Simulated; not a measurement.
# Mn2F6K2, PBE: a self-consistent calculation at fixed positions

Program: an electronic-structure code (development build), plane waves with its own PAW datasets. The cell is a known structure type with other elements put in, at an estimated volume. It was generated, and needn't be a real material.

## Input

Lengths are in Å, energies in eV and positions fractional. Keys for the starting density, mixing and convergence are left out.

```yaml
crystal:
  lattice:
    - [0.0, 4.29091438, 4.29091438]
    - [4.29091438, 0.0, 4.29091438]
    - [4.29091438, 4.29091438, 0.0]
  atoms:
    - { symbol: Mn, position: [0.0, 0.0, 0.0], spin: 5.0 }
    - { symbol: Mn, position: [0.5, 0.5, 0.5], spin: -5.0 }
    - { symbol: F, position: [0.75, 0.25, 0.25] }
    - { symbol: F, position: [0.25, 0.75, 0.75] }
    - { symbol: F, position: [0.25, 0.75, 0.25] }
    - { symbol: F, position: [0.75, 0.25, 0.75] }
    - { symbol: F, position: [0.25, 0.25, 0.75] }
    - { symbol: F, position: [0.75, 0.75, 0.25] }
    - { symbol: K, position: [0.25, 0.25, 0.25] }
    - { symbol: K, position: [0.75, 0.75, 0.75] }
kpoints:
  mp_grid: { grid: [4, 4, 4], shift: [0.0, 0.0, 0.0] }
magnetization:
  spin_polarized: true
scf:
  occupations: { method: fermi_dirac, width: 0.0101 }
hamiltonian:
  pseudopotentials: { kind: paw }
  xc: pbe
basis:
  ecutwfc: 420
```

## Result

- Free energy: -15732.4318 eV per cell, -1573.2432 eV per atom (its zero depends on the PAW datasets)
- Energy extrapolated to zero smearing: -15732.4318 eV per cell
- Valence electrons: 90
- k-points at the start of the run: 8
- Spin: collinear
- Total spin moment of the cell: about 0.0 μB

Electrons near each atom are the smooth valence density's integral over a sphere (radii in Å: Mn 1.40, F 0.96, K 1.40). The spheres may overlap, only waves up to 11 Å⁻¹ are summed, and the values aren't ionic charges. The spin moments are the program's own, from other spheres that don't overlap.

| Atom | Electrons | Spin moment, μB |
|---|---|---|
| Mn 1 | 14.04 | 4.17 |
| Mn 2 | 14.04 | -4.17 |
| F 3 | 6.70 | 0.00 |
| F 4 | 6.70 | 0.00 |
| F 5 | 6.70 | 0.00 |
| F 6 | 6.70 | 0.00 |
| F 7 | 6.70 | 0.00 |
| F 8 | 6.70 | 0.00 |
| K 9 | 7.80 | 0.00 |
| K 10 | 7.80 | 0.00 |

Long-wave Fourier components of the smooth valence density, as its integral over the cell times exp(-iG·r), in electrons:

| h k l | d, Å | Re | Im |
|---|---|---|---|
| 0 1 1 | 4.291 | 23.9 | 0.00 |
| 1 0 1 | 4.291 | 23.9 | 0.00 |
| 1 1 0 | 4.291 | 23.9 | 0.00 |
| 0 1 -1 | 3.034 | 19.8 | 0.00 |
| 1 0 -1 | 3.034 | 19.8 | 0.00 |
| 1 1 2 | 3.034 | 19.8 | 0.00 |
| 1 2 1 | 3.034 | 19.8 | 0.00 |
| 1 -1 0 | 3.034 | 19.8 | 0.00 |
| 2 1 1 | 3.034 | 19.8 | 0.00 |
| 0 0 2 | 2.477 | -19.2 | 0.00 |
| 0 2 0 | 2.477 | -19.2 | 0.00 |
| 2 0 0 | 2.477 | -19.2 | 0.00 |
| 2 2 2 | 2.477 | -19.2 | 0.00 |
| 0 2 2 | 2.146 | 48.8 | 0.00 |

This state isn't known to be the ground state.
